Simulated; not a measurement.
# Hg3F9Cs3, PBE: a self-consistent calculation at fixed positions

Program: an electronic-structure code (development build), plane waves with its own PAW datasets. The cell is a slab in vacuum. It was generated, and needn't be a real material.

## Input

Lengths are in Å, energies in eV and positions fractional. Keys for the starting density, mixing and convergence are left out.

```yaml
crystal:
  lattice:
    - [6.781031, 0.0, 0.0]
    - [3.390681, -5.859503, 0.0]
    - [0.0, 0.0, 24.26756212]
  atoms:
    - { symbol: Hg, position: [0.667502, 0.333301, 0.6497382] }
    - { symbol: Hg, position: [0.345256, 0.957807, 0.53424479] }
    - { symbol: Hg, position: [0.973679, 0.678884, 0.42758056] }
    - { symbol: F, position: [0.805121, 0.019746, 0.35827183] }
    - { symbol: F, position: [0.043506, 0.155968, 0.58146319] }
    - { symbol: F, position: [0.133046, 0.815227, 0.47488235] }
    - { symbol: F, position: [0.332253, 0.47364, 0.3613504] }
    - { symbol: F, position: [0.465007, 0.171905, 0.58351499] }
    - { symbol: F, position: [0.172329, 0.368826, 0.46730666] }
    - { symbol: F, position: [0.792569, 0.513102, 0.3502618] }
    - { symbol: F, position: [0.502657, 0.670333, 0.57971282] }
    - { symbol: F, position: [0.744634, 0.803319, 0.46552762] }
    - { symbol: Cs, position: [0.332282, 0.019035, 0.36475646] }
    - { symbol: Cs, position: [0.016937, 0.671441, 0.607863] }
    - { symbol: Cs, position: [0.652065, 0.32044, 0.48560263] }
kpoints:
  mp_grid: { grid: [3, 3, 1], shift: [0.0, 0.5, 0.0] }
magnetization:
  spin_polarized: false
scf:
  occupations: { method: fermi_dirac }
  lower_state_search: "off"
hamiltonian:
  pseudopotentials: { kind: paw }
  xc: pbe
efield:
  axis: 3
  dipole_correction: true
basis:
  ecutwfc: 420
```

## Result

- Free energy: -65722.7042 eV per cell, -4381.5136 eV per atom (its zero depends on the PAW datasets)
- Energy extrapolated to zero smearing: -65722.5262 eV per cell
- Valence electrons: 150
- k-points at the start of the run: 5
- Spin: not polarised

Electrons near each atom are the smooth valence density's integral over a sphere (radii in Å: Hg 1.40, F 0.96, Cs 1.40). The spheres may overlap, only waves up to 11 Å⁻¹ are summed, and the values aren't ionic charges.

| Atom | Electrons |
|---|---|
| Hg 1 | 18.42 |
| Hg 2 | 18.48 |
| Hg 3 | 19.48 |
| F 4 | 6.50 |
| F 5 | 6.64 |
| F 6 | 6.67 |
| F 7 | 6.49 |
| F 8 | 6.61 |
| F 9 | 6.65 |
| F 10 | 6.48 |
| F 11 | 6.68 |
| F 12 | 7.03 |
| Cs 13 | 6.67 |
| Cs 14 | 6.67 |
| Cs 15 | 6.68 |

Long-wave Fourier components of the smooth valence density, as its integral over the cell times exp(-iG·r), in electrons:

| h k l | d, Å | Re | Im |
|---|---|---|---|
| 0 0 1 | 24.268 | -122 | -0.62 |
| 0 0 2 | 12.134 | 57.4 | 0.66 |
| 0 0 3 | 8.089 | 2.40 | 0.20 |
| 0 0 4 | 6.067 | -26.4 | -1.25 |
| 1 1 0 | 5.869 | -0.41 | 4.11 |
| 1 0 0 | 5.869 | -0.65 | 2.29 |
| 0 1 0 | 5.859 | -1.61 | 4.19 |
| 1 1 1 | 5.705 | 16.8 | 15.2 |
| 1 1 -1 | 5.705 | -5.68 | -19.9 |
| 1 0 1 | 5.705 | -5.90 | -10.7 |
| 1 0 -1 | 5.705 | 2.95 | 19.5 |
| 0 1 1 | 5.696 | 13.5 | -8.19 |
| 0 1 -1 | 5.696 | -19.6 | -9.62 |
| 1 1 2 | 5.284 | -37.0 | -24.6 |

This state isn't known to be the ground state.
